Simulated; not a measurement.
# Be4Pd4, PBE: a self-consistent calculation at fixed positions

Program: an electronic-structure code (development build), plane waves with its own PAW datasets. The cell is disordered. It was generated, and needn't be a real material.

## Input

Lengths are in Å, energies in eV and positions fractional. Keys for the starting density, mixing and convergence are left out.

```yaml
crystal:
  lattice:
    - [4.624443, 0.547694, 0.304082]
    - [-0.035412, 4.4332, 0.088338]
    - [-0.241862, 0.58433, 4.619831]
  atoms:
    - { symbol: Be, position: [0.101084, 0.824174, 0.278618] }
    - { symbol: Be, position: [0.777564, 0.592053, 0.877193] }
    - { symbol: Be, position: [0.184913, 0.430652, 0.982634] }
    - { symbol: Be, position: [0.239811, 0.377529, 0.559573] }
    - { symbol: Pd, position: [0.889267, 0.084696, 0.724112] }
    - { symbol: Pd, position: [0.712554, 0.191393, 0.214887] }
    - { symbol: Pd, position: [0.592637, 0.675563, 0.428833] }
    - { symbol: Pd, position: [0.396901, 0.953266, 0.895249] }
kpoints:
  mp_grid: { grid: [4, 4, 4], shift: [0.0, 0.0, 0.5] }
magnetization:
  spin_polarized: false
scf:
  occupations: { method: gaussian, width: 0.0357 }
  lower_state_search: "off"
hamiltonian:
  pseudopotentials: { kind: paw }
  xc: pbe
basis:
  ecutwfc: 420
```

## Result

- Free energy: -28261.3998 eV per cell, -3532.6750 eV per atom (its zero depends on the PAW datasets)
- Energy extrapolated to zero smearing: -28261.3985 eV per cell
- Valence electrons: 80
- k-points at the start of the run: 32
- Spin: not polarised

Electrons near each atom are the smooth valence density's integral over a sphere (radii in Å: Be 1.31, Pd 1.40). The spheres may overlap, only waves up to 11 Å⁻¹ are summed, and the values aren't ionic charges.

| Atom | Electrons |
|---|---|
| Be 1 | 2.05 |
| Be 2 | 2.44 |
| Be 3 | 2.02 |
| Be 4 | 2.17 |
| Pd 5 | 17.72 |
| Pd 6 | 17.75 |
| Pd 7 | 17.61 |
| Pd 8 | 17.73 |

Long-wave Fourier components of the smooth valence density, as its integral over the cell times exp(-iG·r), in electrons:

| h k l | d, Å | Re | Im |
|---|---|---|---|
| 1 0 0 | 4.638 | -14.6 | 21.3 |
| 0 0 1 | 4.613 | -0.06 | 3.09 |
| 0 1 0 | 4.362 | 22.8 | -3.39 |
| 0 1 1 | 3.424 | 11.5 | 6.68 |
| 1 1 0 | 3.363 | 13.1 | -12.8 |
| 1 0 1 | 3.290 | 10.6 | 0.14 |
| 1 0 -1 | 3.251 | -11.3 | -20.3 |
| 1 -1 0 | 3.019 | -7.99 | 14.2 |
| 0 1 -1 | 2.964 | 14.1 | -21.8 |
| 1 1 1 | 2.886 | 1.24 | 1.18 |
| 1 -1 -1 | 2.639 | -14.7 | -12.9 |
| 1 1 -1 | 2.575 | -8.60 | 5.46 |
| 1 -1 1 | 2.426 | -20.8 | -4.57 |
| 2 0 0 | 2.319 | -0.86 | 4.98 |

This state isn't known to be the ground state.
